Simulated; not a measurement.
# Sb2Pd2Sr, r2SCAN with spin-orbit coupling: a self-consistent calculation at fixed positions

Program: an electronic-structure code (development build), plane waves with its own PAW datasets. The cell is a known structure type with other elements put in, then strained and with its atoms displaced. It was generated, and needn't be a real material.

## Input

Lengths are in Å, energies in eV and positions fractional. Keys for the starting density, mixing and convergence are left out.

```yaml
crystal:
  lattice:
    - [0.12659, 4.669153, 0.034506]
    - [4.546718, 0.12659, -0.011599]
    - [2.349945, 2.358333, -5.196299]
  atoms:
    - { symbol: Sb, position: [0.421022, 0.426326, 0.229573] }
    - { symbol: Sb, position: [0.607343, 0.659262, 0.774116] }
    - { symbol: Pd, position: [0.820192, 0.216215, 0.493295], spin: 1, spin_axis: [0.38078, 0.38214, -0.842] }
    - { symbol: Pd, position: [0.234027, 0.757921, 0.509304], spin: 1, spin_axis: [0.38078, 0.38214, -0.842] }
    - { symbol: Sr, position: [0.973228, 0.980041, 0.012434] }
kpoints:
  mp_grid: { grid: [4, 4, 4], shift: [0.0, 0.0, 0.0] }
magnetization:
  noncollinear: true
  spin_orbit: true
scf:
  occupations: { method: fermi_dirac, width: 0.0247 }
hamiltonian:
  pseudopotentials: { kind: paw_fr }
  xc: r2scan
basis:
  ecutwfc: 500
```

## Result

- Free energy: -30486.6642 eV per cell, -6097.3328 eV per atom (its zero depends on the PAW datasets)
- Energy extrapolated to zero smearing: -30486.6621 eV per cell
- Valence electrons: 76
- k-points at the start of the run: 64
- Spin: spinor wavefunctions, with every site's spin moment under 0.01 μB

Electrons near each atom are the smooth valence density's integral over a sphere (radii in Å: Sb 1.40, Pd 1.40, Sr 1.40). The spheres may overlap, only waves up to 11 Å⁻¹ are summed, and the values aren't ionic charges.

| Atom | Electrons |
|---|---|
| Sb 1 | 13.50 |
| Sb 2 | 13.53 |
| Pd 3 | 17.47 |
| Pd 4 | 17.41 |
| Sr 5 | 8.07 |

Long-wave Fourier components of the smooth valence density, as the integral over the cell of the density times exp(-iG·r), in electrons:

| h k l | d, Å | Re | Im |
|---|---|---|---|
| 0 0 1 | 5.207 | -20.2 | -0.36 |
| 1 0 0 | 4.280 | -4.70 | 1.45 |
| 1 0 1 | 4.232 | -14.6 | 3.21 |
| 0 1 1 | 4.172 | -15.2 | 4.63 |
| 0 1 0 | 4.154 | -5.92 | 5.48 |
| 1 1 1 | 3.347 | -2.15 | -3.39 |
| 1 -1 0 | 3.168 | 1.19 | 9.13 |
| 1 1 0 | 2.824 | 30.1 | -2.19 |
| 1 1 2 | 2.807 | 26.6 | -1.89 |
| 1 0 -1 | 2.805 | 4.36 | 1.60 |
| 0 1 2 | 2.766 | 17.5 | -2.29 |
| 1 0 2 | 2.765 | 18.4 | -1.83 |
| 0 1 -1 | 2.751 | 11.1 | -1.63 |
| 1 -1 -1 | 2.724 | 27.3 | -3.32 |

This state isn't known to be the ground state.
